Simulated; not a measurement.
# Si2NaPd2, PBE: a self-consistent calculation at fixed positions

Program: an electronic-structure code (development build), plane waves with its own PAW datasets. The cell is a known structure type with other elements put in, then strained and with its atoms displaced. It was generated, and needn't be a real material.

## Input

Lengths are in Å, energies in eV and positions fractional. Keys for the starting density, mixing and convergence are left out.

```yaml
crystal:
  lattice:
    - [0.002226, 4.154821, 0.002367]
    - [4.155082, 0.002226, 0.005651]
    - [2.07218, 2.075811, -4.753336]
  atoms:
    - { symbol: Si, position: [0.391889, 0.376732, 0.25646] }
    - { symbol: Si, position: [0.628881, 0.640984, 0.738688] }
    - { symbol: Na, position: [0.021345, 0.981586, 0.998678] }
    - { symbol: Pd, position: [0.75404, 0.234895, 0.522287] }
    - { symbol: Pd, position: [0.249682, 0.748316, 0.492471] }
kpoints:
  mp_grid: { grid: [5, 5, 4], shift: [0.0, 0.0, 0.5] }
magnetization:
  spin_polarized: false
scf:
  occupations: { method: fermi_dirac, width: 0.0525 }
  lower_state_search: "off"
hamiltonian:
  pseudopotentials: { kind: paw }
  xc: pbe
basis:
  ecutwfc: 420
```

## Result

- Free energy: -16705.8607 eV per cell, -3341.1721 eV per atom (its zero depends on the PAW datasets)
- Energy extrapolated to zero smearing: -16705.8532 eV per cell
- Valence electrons: 53
- k-points at the start of the run: 50
- Spin: not polarised

Electrons near each atom are the smooth valence density's integral over a sphere (radii in Å: Si 1.40, Na 1.40, Pd 1.40). The spheres may overlap, only waves up to 11 Å⁻¹ are summed, and the values aren't ionic charges.

| Atom | Electrons |
|---|---|
| Si 1 | 3.69 |
| Si 2 | 3.83 |
| Na 3 | 8.37 |
| Pd 4 | 17.65 |
| Pd 5 | 17.64 |

Long-wave Fourier components of the smooth valence density, as its integral over the cell times exp(-iG·r), in electrons:

| h k l | d, Å | Re | Im |
|---|---|---|---|
| 0 0 1 | 4.757 | -22.2 | 1.45 |
| 0 1 0 | 3.812 | 5.94 | 1.04 |
| 1 0 0 | 3.809 | 4.92 | -0.80 |
| 1 0 1 | 3.806 | 2.00 | -0.63 |
| 0 1 1 | 3.804 | 6.10 | 1.01 |
| 1 1 1 | 2.940 | -14.3 | -0.18 |
| 1 -1 0 | 2.936 | -14.4 | -0.16 |
| 0 1 -1 | 2.524 | 4.26 | 0.32 |
| 1 0 -1 | 2.522 | 8.44 | -0.88 |
| 1 0 2 | 2.520 | 10.9 | -1.17 |
| 0 1 2 | 2.518 | 4.02 | 0.89 |
| 1 1 0 | 2.504 | 25.7 | 0.71 |
| 1 -1 1 | 2.500 | 25.1 | -3.61 |
| 1 1 2 | 2.498 | 25.3 | -0.97 |

This state isn't known to be the ground state.
